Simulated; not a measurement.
# Cs2PdCl4, PBEsol: a self-consistent calculation at fixed positions

Program: an electronic-structure code (development build), plane waves with its own PAW datasets. The cell is strained, with displaced atoms. It was generated, and needn't be a real material.

## Input

Lengths are in Å, energies in eV and positions fractional. Keys for the starting density, mixing and convergence are left out.

```yaml
crystal:
  lattice:
    - [7.385702, 0.015585, 0.003997]
    - [0.015585, 7.401128, 0.015986]
    - [0.002522, 0.010087, 4.626039]
  atoms:
    - { symbol: Cs, position: [0.019054, 0.501064, 0.458837] }
    - { symbol: Cs, position: [0.49969, 0.99251, 0.526283] }
    - { symbol: Pd, position: [0.992823, 0.996408, 0.002835] }
    - { symbol: Cl, position: [0.20316, 0.226283, 0.017229] }
    - { symbol: Cl, position: [0.780838, 0.22749, 0.952039] }
    - { symbol: Cl, position: [0.783211, 0.784132, 0.974388] }
    - { symbol: Cl, position: [0.235841, 0.791285, 0.028919] }
kpoints:
  mp_grid: { grid: [3, 3, 4], shift: [0.0, 0.5, 0.0] }
magnetization:
  spin_polarized: false
scf:
  occupations: { method: fermi_dirac }
  lower_state_search: "off"
hamiltonian:
  pseudopotentials: { kind: paw }
  xc: pbesol
basis:
  ecutwfc: 420
```

## Result

- Free energy: -22331.1721 eV per cell, -3190.1674 eV per atom (its zero depends on the PAW datasets)
- Energy extrapolated to zero smearing: -22331.1720 eV per cell
- Valence electrons: 64
- k-points at the start of the run: 19
- Spin: not polarised

Electrons near each atom are the smooth valence density's integral over a sphere (radii in Å: Cs 1.40, Pd 1.40, Cl 1.28). The spheres may overlap, only waves up to 11 Å⁻¹ are summed, and the values aren't ionic charges.

| Atom | Electrons |
|---|---|
| Cs 1 | 6.69 |
| Cs 2 | 6.69 |
| Pd 3 | 17.46 |
| Cl 4 | 6.24 |
| Cl 5 | 6.21 |
| Cl 6 | 6.28 |
| Cl 7 | 6.22 |

Long-wave Fourier components of the smooth valence density, as its integral over the cell times exp(-iG·r), in electrons:

| h k l | d, Å | Re | Im |
|---|---|---|---|
| 0 1 0 | 7.401 | 21.4 | 0.53 |
| 1 0 0 | 7.386 | 21.5 | -0.09 |
| 1 1 0 | 5.239 | 4.21 | 0.15 |
| 1 -1 0 | 5.217 | 3.87 | 2.06 |
| 0 0 1 | 4.626 | 24.9 | 0.13 |
| 0 1 1 | 3.930 | 18.0 | 1.75 |
| 1 0 1 | 3.922 | 13.7 | -0.94 |
| 1 0 -1 | 3.919 | 20.9 | 2.95 |
| 0 1 -1 | 3.915 | 16.1 | -1.74 |
| 0 2 0 | 3.700 | 5.17 | 2.47 |
| 2 0 0 | 3.693 | 5.19 | 0.43 |
| 1 1 1 | 3.474 | 20.4 | 0.01 |
| 1 -1 -1 | 3.465 | 21.4 | 0.35 |
| 1 1 -1 | 3.461 | 21.1 | -0.80 |

This state isn't known to be the ground state.
